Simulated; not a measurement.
# PIBa2, PBE: a self-consistent calculation at fixed positions

Program: an electronic-structure code (development build), plane waves with its own PAW datasets. The cell is a known structure type with other elements put in, then strained and with its atoms displaced. It was generated, and needn't be a real material.

## Input

Lengths are in Å, energies in eV and positions fractional. Keys for the starting density, mixing and convergence are left out.

```yaml
crystal:
  lattice:
    - [2.447423, 4.266825, -0.048613]
    - [-2.365872, 4.219741, -0.110562]
    - [-2.291791, 1.24066, 7.959452]
  atoms:
    - { symbol: P, position: [0.529046, 0.960962, 0.52664] }
    - { symbol: I, position: [0.975785, 0.998104, 0.002465] }
    - { symbol: Ba, position: [0.273456, 0.519987, 0.717148] }
    - { symbol: Ba, position: [0.758115, 0.483288, 0.259248] }
kpoints:
  mp_grid: { grid: [4, 5, 3], shift: [0.5, 0.0, 0.0] }
magnetization:
  spin_polarized: false
scf:
  occupations: { method: fermi_dirac, width: 0.0127 }
  lower_state_search: "off"
hamiltonian:
  pseudopotentials: { kind: paw }
  xc: pbe
basis:
  ecutwfc: 420
```

## Result

- Free energy: -20173.0009 eV per cell, -5043.2502 eV per atom (its zero depends on the PAW datasets)
- Energy extrapolated to zero smearing: -20173.0009 eV per cell
- Valence electrons: 42
- k-points at the start of the run: 30
- Spin: not polarised

Electrons near each atom are the smooth valence density's integral over a sphere (radii in Å: P 1.39, I 1.40, Ba 1.40). The spheres may overlap, only waves up to 11 Å⁻¹ are summed, and the values aren't ionic charges.

| Atom | Electrons |
|---|---|
| P 1 | 4.29 |
| I 2 | 15.18 |
| Ba 3 | 7.38 |
| Ba 4 | 7.34 |

Long-wave Fourier components of the smooth valence density, as the integral over the cell of the density times exp(-iG·r), in electrons:

| h k l | d, Å | Re | Im |
|---|---|---|---|
| 0 0 1 | 8.011 | 8.78 | 0.41 |
| 1 1 0 | 4.203 | 11.2 | 1.71 |
| 1 0 0 | 4.161 | 8.93 | 2.56 |
| 0 1 1 | 4.061 | 9.65 | -0.31 |
| 0 0 2 | 4.005 | 5.39 | -2.87 |
| 1 0 -1 | 3.978 | 5.28 | 3.80 |
| 0 1 0 | 3.973 | 5.13 | 0.99 |
| 1 1 1 | 3.952 | 5.01 | 1.89 |
| 1 1 -1 | 3.528 | 22.2 | 1.11 |
| 1 0 1 | 3.461 | 22.2 | 0.49 |
| 0 1 2 | 3.350 | 21.4 | 0.69 |
| 0 1 -1 | 3.207 | 10.7 | -0.65 |
| 1 0 -2 | 3.166 | 10.7 | 1.13 |
| 1 1 2 | 3.122 | 9.20 | 1.90 |

This state isn't known to be the ground state.
